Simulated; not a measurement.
# Gd2Nb2O8, LDA: a self-consistent calculation at fixed positions

Program: an electronic-structure code (development build), plane waves with its own PAW datasets. The cell is a known structure type with other elements put in, at an estimated volume. It was generated, and needn't be a real material.

## Input

Lengths are in Å, energies in eV and positions fractional. Keys for the starting density, mixing and convergence are left out.

```yaml
crystal:
  lattice:
    - [-0.154985, 5.509129, 3.53489]
    - [3.674268, 0.0, 3.53489]
    - [3.984239, 0.0, -3.53489]
  atoms:
    - { symbol: Gd, position: [0.7526, 0.6237, 0.1263] }
    - { symbol: Gd, position: [0.2474, 0.3763, 0.8737] }
    - { symbol: Nb, position: [0.7156, 0.1422, 0.6078] }
    - { symbol: Nb, position: [0.2844, 0.8578, 0.3922] }
    - { symbol: O, position: [0.5636, 0.4299, 0.779] }
    - { symbol: O, position: [0.5636, 0.0065, 0.2846] }
    - { symbol: O, position: [0.4364, 0.5701, 0.221] }
    - { symbol: O, position: [0.4364, 0.9935, 0.7154] }
    - { symbol: O, position: [0.9198, 0.2878, 0.5543] }
    - { symbol: O, position: [0.9198, 0.7924, 0.8655] }
    - { symbol: O, position: [0.0802, 0.7122, 0.4457] }
    - { symbol: O, position: [0.0802, 0.2076, 0.1345] }
kpoints:
  mp_grid: { grid: [3, 4, 4], shift: [0.0, 0.5, 0.0] }
magnetization:
  spin_polarized: false
scf:
  occupations: { method: fermi_dirac, width: 0.0373 }
  lower_state_search: "off"
hamiltonian:
  pseudopotentials: { kind: paw }
  xc: lda
basis:
  ecutwfc: 420
```

## Result

- Free energy: -31583.5061 eV per cell, -2631.9588 eV per atom (its zero depends on the PAW datasets)
- Energy extrapolated to zero smearing: -31583.2566 eV per cell
- Valence electrons: 110
- k-points at the start of the run: 24
- Spin: not polarised

Electrons near each atom are the smooth valence density's integral over a sphere (radii in Å: Gd 1.40, Nb 1.40, O 0.95). The spheres may overlap, only waves up to 11 Å⁻¹ are summed, and the values aren't ionic charges.

| Atom | Electrons |
|---|---|
| Gd 1 | 15.90 |
| Gd 2 | 15.90 |
| Nb 3 | 12.24 |
| Nb 4 | 12.24 |
| O 5 | 5.71 |
| O 6 | 5.71 |
| O 7 | 5.71 |
| O 8 | 5.71 |
| O 9 | 5.74 |
| O 10 | 5.74 |
| O 11 | 5.74 |
| O 12 | 5.74 |

Long-wave Fourier components of the smooth valence density, as its integral over the cell times exp(-iG·r), in electrons:

| h k l | d, Å | Re | Im |
|---|---|---|---|
| 1 0 0 | 5.509 | -4.89 | 0.00 |
| 0 0 1 | 4.783 | 1.40 | 0.00 |
| 1 0 -1 | 4.783 | -1.40 | 0.00 |
| 0 1 0 | 4.615 | -6.64 | 0.00 |
| 1 1 0 | 4.615 | -6.64 | 0.00 |
| 1 -1 -1 | 3.142 | 35.9 | 0.00 |
| 1 1 1 | 3.142 | -35.9 | 0.00 |
| 1 0 1 | 3.021 | 2.58 | 0.00 |
| 2 0 -1 | 3.021 | -2.58 | 0.00 |
| 1 -1 0 | 2.977 | 0.43 | 0.00 |
| 2 1 0 | 2.977 | 0.43 | 0.00 |
| 0 1 -1 | 2.975 | -33.4 | 0.00 |
| 2 1 -1 | 2.975 | 33.4 | 0.00 |
| 2 0 0 | 2.755 | -9.63 | 0.00 |

This state isn't known to be the ground state.
